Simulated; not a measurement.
# MoF3, r2SCAN +U with spin-orbit coupling: a self-consistent calculation at fixed positions

Program: an electronic-structure code (development build), plane waves with its own PAW datasets. The cell is a known structure type with other elements put in, at an estimated volume. It was generated, and needn't be a real material.

## Input

Lengths are in Å, energies in eV and positions fractional. Keys for the starting density, mixing and convergence are left out.

```yaml
crystal:
  lattice:
    - [4.08238119, 0.0, 0.0]
    - [0.0, 4.08238119, 0.0]
    - [0.0, 0.0, 4.08238119]
  atoms:
    - { symbol: Mo, position: [0.0, 0.0, 0.0] }
    - { symbol: F, position: [0.5, 0.0, 0.0] }
    - { symbol: F, position: [0.0, 0.5, 0.0] }
    - { symbol: F, position: [0.0, 0.0, 0.5] }
kpoints:
  mp_grid: { grid: [5, 5, 5], shift: [0.5, 0.5, 0.5] }
magnetization:
  noncollinear: true
  spin_orbit: true
scf:
  occupations: { method: fermi_dirac }
hamiltonian:
  pseudopotentials: { kind: paw_fr }
  xc: r2scan
  hubbard:
    projectors: all-electron-ortho-atomic
    sites: [{ species: Mo, l: d, u_eff: 2.21 }]
basis:
  ecutwfc: 500
```

## Result

- Free energy: -7389.0401 eV per cell, -1847.2600 eV per atom (its zero depends on the PAW datasets)
- Energy extrapolated to zero smearing: -7388.9943 eV per cell
- Valence electrons: 35
- k-points at the start of the run: 10
- Spin: spinor wavefunctions, with every site's spin moment under 0.01 μB

Electrons near each atom are the smooth valence density's integral over a sphere (radii in Å: Mo 1.40, F 0.96). The spheres may overlap, only waves up to 11 Å⁻¹ are summed, and the values aren't ionic charges.

| Atom | Electrons |
|---|---|
| Mo 1 | 12.67 |
| F 2 | 6.78 |
| F 3 | 6.78 |
| F 4 | 6.78 |

Eigenvalues of the Hubbard occupation matrices (spin and orbital together):

- Mo 1 4d: 0.15 0.15 0.20 0.20 0.20 0.20 0.78 0.78 0.78 0.78

Long-wave Fourier components of the smooth valence density, as the integral over the cell of the density times exp(-iG·r), in electrons:

| h k l | d, Å | Re | Im |
|---|---|---|---|
| 0 0 1 | 4.082 | 15.8 | 0.00 |
| 0 1 0 | 4.082 | 15.8 | 0.00 |
| 1 0 0 | 4.082 | 15.8 | 0.00 |
| 0 1 1 | 2.887 | 1.93 | 0.00 |
| 0 1 -1 | 2.887 | 1.93 | 0.00 |
| 1 0 1 | 2.887 | 1.93 | 0.00 |
| 1 0 -1 | 2.887 | 1.93 | 0.00 |
| 1 1 0 | 2.887 | 1.93 | 0.00 |
| 1 -1 0 | 2.887 | 1.93 | 0.00 |
| 1 1 1 | 2.357 | -8.21 | 0.00 |
| 1 1 -1 | 2.357 | -8.21 | 0.00 |
| 1 -1 1 | 2.357 | -8.21 | 0.00 |
| 1 -1 -1 | 2.357 | -8.21 | 0.00 |
| 0 0 2 | 2.041 | 16.8 | 0.00 |

A later search on this cell and these settings reached a state 576 meV per atom lower, so the state above isn't the ground state.
